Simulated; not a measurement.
# Mg4Sb, r2SCAN: a self-consistent calculation at fixed positions

Program: an electronic-structure code (development build), plane waves with its own PAW datasets. The system is an isolated atom, molecule or cluster in a periodic box.

## Input

Lengths are in Å, energies in eV and positions fractional. Keys for the starting density, mixing and convergence are left out.

```yaml
crystal:
  lattice:
    - [15.084705, 0.0, 0.0]
    - [0.0, 15.650064, 0.0]
    - [0.0, 0.0, 13.825709]
  atoms:
    - { symbol: Mg, position: [0.374558852, 0.570524939, 0.451410477] }
    - { symbol: Mg, position: [0.625441148, 0.638972115, 0.591333107] }
    - { symbol: Mg, position: [0.572566331, 0.538857155, 0.408666893] }
    - { symbol: Sb, position: [0.491969995, 0.52007027, 0.583920536] }
    - { symbol: Mg, position: [0.569422865, 0.361027885, 0.528869378] }
kpoints:
  mp_grid: { grid: [1, 1, 1], shift: [0.0, 0.0, 0.0] }
magnetization:
  spin_polarized: false
scf:
  occupations: { method: methfessel_paxton, width: 0.1005 }
  lower_state_search: "off"
hamiltonian:
  pseudopotentials: { kind: paw }
  xc: r2scan
basis:
  ecutwfc: 500
```

## Result

- Free energy: -14197.5363 eV per cell, -2839.5073 eV per atom (its zero depends on the PAW datasets)
- Energy extrapolated to zero smearing: -14197.5192 eV per cell
- Valence electrons: 55
- k-points at the start of the run: 1
- Spin: not polarised

Electrons near each atom are the smooth valence density's integral over a sphere (radii in Å: Mg 1.40, Sb 1.40). The spheres may overlap, only waves up to 11 Å⁻¹ are summed, and the values aren't ionic charges.

| Atom | Electrons |
|---|---|
| Mg 1 | 8.75 |
| Mg 2 | 8.73 |
| Mg 3 | 8.76 |
| Sb 4 | 13.25 |
| Mg 5 | 8.71 |

Long-wave Fourier components of the smooth valence density, as its integral over the cell times exp(-iG·r), in electrons:

| h k l | d, Å | Re | Im |
|---|---|---|---|
| 0 1 0 | 15.650 | -45.4 | 8.39 |
| 1 0 0 | 15.085 | -46.0 | 7.70 |
| 0 0 1 | 13.826 | -47.7 | 6.16 |
| 1 1 0 | 10.861 | 38.4 | -9.42 |
| 1 -1 0 | 10.861 | 38.7 | 1.12 |
| 0 1 1 | 10.361 | 38.3 | -10.3 |
| 0 1 -1 | 10.361 | 40.3 | -2.33 |
| 1 0 1 | 10.192 | 36.2 | -11.9 |
| 1 0 -1 | 10.192 | 43.7 | -0.46 |
| 1 1 1 | 8.541 | -31.5 | 8.48 |
| 1 1 -1 | 8.541 | -36.5 | 5.27 |
| 1 -1 1 | 8.541 | -31.1 | 5.94 |
| 1 -1 -1 | 8.541 | -34.2 | -7.17 |
| 0 2 0 | 7.825 | 24.0 | -14.9 |

This state isn't known to be the ground state.
